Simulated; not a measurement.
# Mn4O6, r2SCAN: a self-consistent calculation at fixed positions

Program: an electronic-structure code (development build), plane waves with its own PAW datasets. The cell is a known structure type with other elements put in, at an estimated volume. It was generated, and needn't be a real material.

## Input

Lengths are in Å, energies in eV and positions fractional. Keys for the starting density, mixing and convergence are left out.

```yaml
crystal:
  lattice:
    - [0.0, 2.908446, 0.0]
    - [5.848302, -1.454223, 0.0]
    - [1.327278, 0.0, -5.391517]
  atoms:
    - { symbol: Mn, position: [0.0905, 0.181, 0.2054], spin: 4.5 }
    - { symbol: Mn, position: [0.9095, 0.819, 0.7946], spin: 4.5 }
    - { symbol: Mn, position: [0.65866, 0.31732, 0.68598], spin: 4.5 }
    - { symbol: Mn, position: [0.34134, 0.68268, 0.31402], spin: 4.5 }
    - { symbol: O, position: [0.1645, 0.329, 0.8902] }
    - { symbol: O, position: [0.8355, 0.671, 0.1098] }
    - { symbol: O, position: [0.1733, 0.3466, 0.4368] }
    - { symbol: O, position: [0.8267, 0.6534, 0.5632] }
    - { symbol: O, position: [0.4959, 0.9918, 0.7434] }
    - { symbol: O, position: [0.5041, 0.0082, 0.2566] }
kpoints:
  mp_grid: { grid: [6, 3, 4], shift: [0.0, 0.0, 0.0] }
magnetization:
  spin_polarized: true
scf:
  occupations: { method: gaussian, width: 0.0153 }
hamiltonian:
  pseudopotentials: { kind: paw }
  xc: r2scan
basis:
  ecutwfc: 500
```

## Result

- Free energy: -19028.9891 eV per cell, -1902.8989 eV per atom (its zero depends on the PAW datasets)
- Energy extrapolated to zero smearing: -19028.9890 eV per cell
- Valence electrons: 96
- k-points at the start of the run: 38
- Spin: collinear
- Total spin moment of the cell: about 4.0 μB

Electrons near each atom are the smooth valence density's integral over a sphere (radii in Å: Mn 1.40, O 0.95). The spheres may overlap, only waves up to 11 Å⁻¹ are summed, and the values aren't ionic charges. The spin moments are the program's own, from other spheres that don't overlap.

| Atom | Electrons | Spin moment, μB |
|---|---|---|
| Mn 1 | 16.46 | 3.06 |
| Mn 2 | 16.46 | 3.06 |
| Mn 3 | 15.94 | -1.69 |
| Mn 4 | 15.94 | -1.69 |
| O 5 | 5.89 | -0.02 |
| O 6 | 5.89 | -0.02 |
| O 7 | 5.89 | 0.02 |
| O 8 | 5.89 | 0.02 |
| O 9 | 5.96 | 0.03 |
| O 10 | 5.96 | 0.03 |

Long-wave Fourier components of the smooth valence density, as its integral over the cell times exp(-iG·r), in electrons:

| h k l | d, Å | Re | Im |
|---|---|---|---|
| 0 1 0 | 5.679 | -0.24 | 0.00 |
| 0 0 1 | 5.391 | -5.09 | 0.00 |
| 0 1 1 | 4.481 | 9.27 | 0.00 |
| 0 1 -1 | 3.513 | 6.20 | 0.00 |
| 0 2 0 | 2.839 | -25.1 | 0.00 |
| 1 0 0 | 2.817 | 5.73 | 0.00 |
| 1 -1 0 | 2.817 | 5.73 | 0.00 |
| 0 2 1 | 2.804 | -30.0 | 0.00 |
| 0 1 2 | 2.698 | -23.5 | 0.00 |
| 0 0 2 | 2.696 | -30.5 | 0.00 |
| 1 0 1 | 2.560 | -13.7 | 0.00 |
| 1 -1 -1 | 2.560 | -13.7 | 0.00 |
| 1 0 -1 | 2.438 | 29.4 | 0.00 |
| 1 -1 1 | 2.438 | 29.4 | 0.00 |

This state isn't known to be the ground state.
